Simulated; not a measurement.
# Ni2Fe2Se6, a composed functional: a self-consistent calculation at fixed positions

Program: an electronic-structure code (development build), plane waves with its own PAW datasets. The cell is a known structure type with other elements put in, at an estimated volume. It was generated, and needn't be a real material.

## Input

Lengths are in Å, energies in eV and positions fractional. Keys for the starting density, mixing and convergence are left out.

```yaml
crystal:
  lattice:
    - [6.181529, 0.0, 0.0]
    - [-3.090765, 5.353362, 0.0]
    - [-3.090765, 1.784454, 6.512066]
  atoms:
    - { symbol: Ni, position: [0.5569, 0.4431, 0.6707] }
    - { symbol: Fe, position: [0.8313, 0.1687, 0.4939] }
    - { symbol: Fe, position: [0.1658, 0.8342, 0.4974] }
    - { symbol: Se, position: [0.5697, 0.0582, 0.7438] }
    - { symbol: Se, position: [0.9418, 0.7677, 0.7438] }
    - { symbol: Se, position: [0.2323, 0.4303, 0.7438] }
    - { symbol: Ni, position: [0.4437, 0.5563, 0.3311] }
    - { symbol: Se, position: [0.4115, 0.917, 0.24] }
    - { symbol: Se, position: [0.083, 0.2545, 0.24] }
    - { symbol: Se, position: [0.7455, 0.5885, 0.24] }
kpoints:
  mp_grid: { grid: [4, 4, 3], shift: [0.5, 0.5, 0.0] }
magnetization:
  spin_polarized: false
scf:
  occupations: { method: fermi_dirac }
  lower_state_search: "off"
hamiltonian:
  pseudopotentials: { kind: paw }
  xc: { exchange: { rpw86: 0.1, b88: 0.9 }, correlation: lyp }
basis:
  ecutwfc: 420
```

## Result

- Free energy: -53574.0535 eV per cell, -5357.4054 eV per atom (its zero depends on the PAW datasets)
- Energy extrapolated to zero smearing: -53573.7727 eV per cell
- Valence electrons: 164
- k-points at the start of the run: 24
- Spin: not polarised

Electrons near each atom are the smooth valence density's integral over a sphere (radii in Å: Ni 1.38, Fe 1.40, Se 1.40). The spheres may overlap, only waves up to 11 Å⁻¹ are summed, and the values aren't ionic charges.

| Atom | Electrons |
|---|---|
| Ni 1 | 17.96 |
| Fe 2 | 15.35 |
| Fe 3 | 15.46 |
| Se 4 | 14.97 |
| Se 5 | 14.97 |
| Se 6 | 14.97 |
| Ni 7 | 18.38 |
| Se 8 | 15.04 |
| Se 9 | 15.04 |
| Se 10 | 15.04 |

Long-wave Fourier components of the smooth valence density, as its integral over the cell times exp(-iG·r), in electrons:

| h k l | d, Å | Re | Im |
|---|---|---|---|
| 0 0 1 | 6.512 | -44.5 | -0.66 |
| 0 1 0 | 5.163 | -14.5 | 3.10 |
| 1 -1 -1 | 5.163 | -14.5 | 3.10 |
| 1 0 0 | 5.163 | -14.5 | -3.10 |
| 0 1 1 | 4.695 | 7.53 | 1.57 |
| 1 0 -1 | 4.695 | 7.53 | -1.57 |
| 1 -1 0 | 4.695 | 7.53 | 1.57 |
| 0 1 -1 | 3.608 | -5.68 | -1.43 |
| 1 -1 -2 | 3.608 | -5.68 | -1.43 |
| 1 0 1 | 3.608 | -5.68 | 1.43 |
| 0 0 2 | 3.256 | -59.2 | -5.52 |
| 1 0 -2 | 3.156 | 16.6 | 2.26 |
| 0 1 2 | 3.156 | 16.6 | -2.26 |
| 1 -1 1 | 3.156 | 16.6 | -2.26 |

This state isn't known to be the ground state.
